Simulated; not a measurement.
# K2F6ZnNa, PBE: a self-consistent calculation at fixed positions

Program: an electronic-structure code (development build), plane waves with its own PAW datasets. The cell is a known structure type with other elements put in, then strained and with its atoms displaced. It was generated, and needn't be a real material.

## Input

Lengths are in Å, energies in eV and positions fractional. Keys for the starting density, mixing and convergence are left out.

```yaml
crystal:
  lattice:
    - [0.022937, 4.113705, 4.18878]
    - [4.208512, 0.007898, 4.20382]
    - [4.182882, 4.103115, 0.033528]
  atoms:
    - { symbol: K, position: [0.244259, 0.253635, 0.248904] }
    - { symbol: K, position: [0.755955, 0.751969, 0.744077] }
    - { symbol: F, position: [0.76649, 0.232031, 0.237983] }
    - { symbol: F, position: [0.237245, 0.760369, 0.240012] }
    - { symbol: F, position: [0.248067, 0.752455, 0.757249] }
    - { symbol: F, position: [0.759089, 0.22754, 0.77139] }
    - { symbol: F, position: [0.239672, 0.234467, 0.761405] }
    - { symbol: F, position: [0.756552, 0.771564, 0.233902] }
    - { symbol: Zn, position: [0.995231, 0.001328, 0.996541] }
    - { symbol: Na, position: [0.50104, 0.490784, 0.503942] }
kpoints:
  mp_grid: { grid: [4, 4, 4], shift: [0.0, 0.0, 0.0] }
magnetization:
  spin_polarized: false
scf:
  occupations: { method: tetrahedron }
  lower_state_search: "off"
hamiltonian:
  pseudopotentials: { kind: paw }
  xc: pbe
basis:
  ecutwfc: 420
```

## Result

- Free energy: -12738.4070 eV per cell, -1273.8407 eV per atom (its zero depends on the PAW datasets)
- Valence electrons: 81
- k-points at the start of the run: 36
- Spin: not polarised

Electrons near each atom are the smooth valence density's integral over a sphere (radii in Å: K 1.40, F 0.96, Zn 1.40, Na 1.40). The spheres may overlap, only waves up to 11 Å⁻¹ are summed, and the values aren't ionic charges.

| Atom | Electrons |
|---|---|
| K 1 | 7.81 |
| K 2 | 7.81 |
| F 3 | 6.68 |
| F 4 | 6.66 |
| F 5 | 6.67 |
| F 6 | 6.69 |
| F 7 | 6.67 |
| F 8 | 6.67 |
| Zn 9 | 11.92 |
| Na 10 | 8.67 |

Long-wave Fourier components of the smooth valence density, as its integral over the cell times exp(-iG·r), in electrons:

| h k l | d, Å | Re | Im |
|---|---|---|---|
| 1 1 1 | 4.823 | 4.78 | 0.25 |
| 0 1 0 | 4.811 | 5.85 | -0.46 |
| 1 0 0 | 4.788 | 5.04 | 0.31 |
| 0 0 1 | 4.772 | 5.19 | 0.38 |
| 0 1 1 | 4.184 | 16.8 | -0.51 |
| 1 1 0 | 4.179 | 16.8 | 1.57 |
| 1 0 1 | 4.104 | 16.8 | 0.23 |
| 1 2 1 | 2.974 | 14.2 | 0.67 |
| 1 0 -1 | 2.940 | 14.0 | 1.17 |
| 2 1 1 | 2.935 | 14.0 | -0.02 |
| 1 -1 0 | 2.931 | 14.0 | 1.70 |
| 1 1 2 | 2.929 | 14.0 | 0.93 |
| 0 1 -1 | 2.922 | 14.2 | -0.15 |
| 2 2 1 | 2.527 | 0.30 | 0.04 |

This state isn't known to be the ground state.
